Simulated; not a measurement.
# Sn8Rb2, PBEsol: a self-consistent calculation at fixed positions

Program: an electronic-structure code (development build), plane waves with its own PAW datasets. The cell is a known structure type with other elements put in, then strained and with its atoms displaced. It was generated, and needn't be a real material.

## Input

Lengths are in Å, energies in eV and positions fractional. Keys for the starting density, mixing and convergence are left out.

```yaml
crystal:
  lattice:
    - [0.029603, 5.278745, -0.067698]
    - [6.109995, -2.60505, 0.092518]
    - [-1.704744, 2.748298, -9.297807]
  atoms:
    - { symbol: Sn, position: [0.386054, 0.279833, 0.450267] }
    - { symbol: Sn, position: [0.604799, 0.766966, 0.587789] }
    - { symbol: Sn, position: [0.18457, 0.296542, 0.959441] }
    - { symbol: Sn, position: [0.865583, 0.699267, 0.041805] }
    - { symbol: Sn, position: [0.094234, 0.891708, 0.699841] }
    - { symbol: Sn, position: [0.851757, 0.078634, 0.330503] }
    - { symbol: Sn, position: [0.539272, 0.225915, 0.142189] }
    - { symbol: Sn, position: [0.514183, 0.795123, 0.856073] }
    - { symbol: Rb, position: [0.139681, 0.617922, 0.282917] }
    - { symbol: Rb, position: [0.80144, 0.307579, 0.755871] }
kpoints:
  mp_grid: { grid: [4, 3, 2], shift: [0.0, 0.5, 0.5] }
magnetization:
  spin_polarized: false
scf:
  occupations: { method: fermi_dirac }
  lower_state_search: "off"
hamiltonian:
  pseudopotentials: { kind: paw }
  xc: pbesol
basis:
  ecutwfc: 420
```

## Result

- Free energy: -54031.0099 eV per cell, -5403.1010 eV per atom (its zero depends on the PAW datasets)
- Energy extrapolated to zero smearing: -54030.9275 eV per cell
- Valence electrons: 130
- k-points at the start of the run: 12
- Spin: not polarised

Electrons near each atom are the smooth valence density's integral over a sphere (radii in Å: Sn 1.40, Rb 1.40). The spheres may overlap, only waves up to 11 Å⁻¹ are summed, and the values aren't ionic charges.

| Atom | Electrons |
|---|---|
| Sn 1 | 12.22 |
| Sn 2 | 12.41 |
| Sn 3 | 12.16 |
| Sn 4 | 12.13 |
| Sn 5 | 12.28 |
| Sn 6 | 12.17 |
| Sn 7 | 12.19 |
| Sn 8 | 12.34 |
| Rb 9 | 7.51 |
| Rb 10 | 7.54 |

Long-wave Fourier components of the smooth valence density, as its integral over the cell times exp(-iG·r), in electrons:

| h k l | d, Å | Re | Im |
|---|---|---|---|
| 0 0 1 | 9.245 | 6.22 | 4.00 |
| 0 1 0 | 6.011 | 9.06 | -0.30 |
| 0 1 -1 | 5.550 | 13.0 | -4.97 |
| 1 -1 1 | 4.768 | -11.4 | -1.49 |
| 1 0 0 | 4.764 | -5.18 | 5.14 |
| 0 1 1 | 4.648 | -30.1 | 4.26 |
| 1 0 1 | 4.640 | 9.36 | -1.62 |
| 0 0 2 | 4.622 | 1.28 | 2.20 |
| 1 -1 0 | 4.540 | 13.9 | 1.76 |
| 0 1 -2 | 4.061 | -24.3 | -5.06 |
| 1 -1 2 | 3.988 | -0.72 | -1.44 |
| 1 0 -1 | 3.921 | 2.59 | 2.20 |
| 1 0 2 | 3.720 | -0.61 | -3.02 |
| 1 -1 -1 | 3.617 | 2.20 | -8.44 |

This state isn't known to be the ground state.
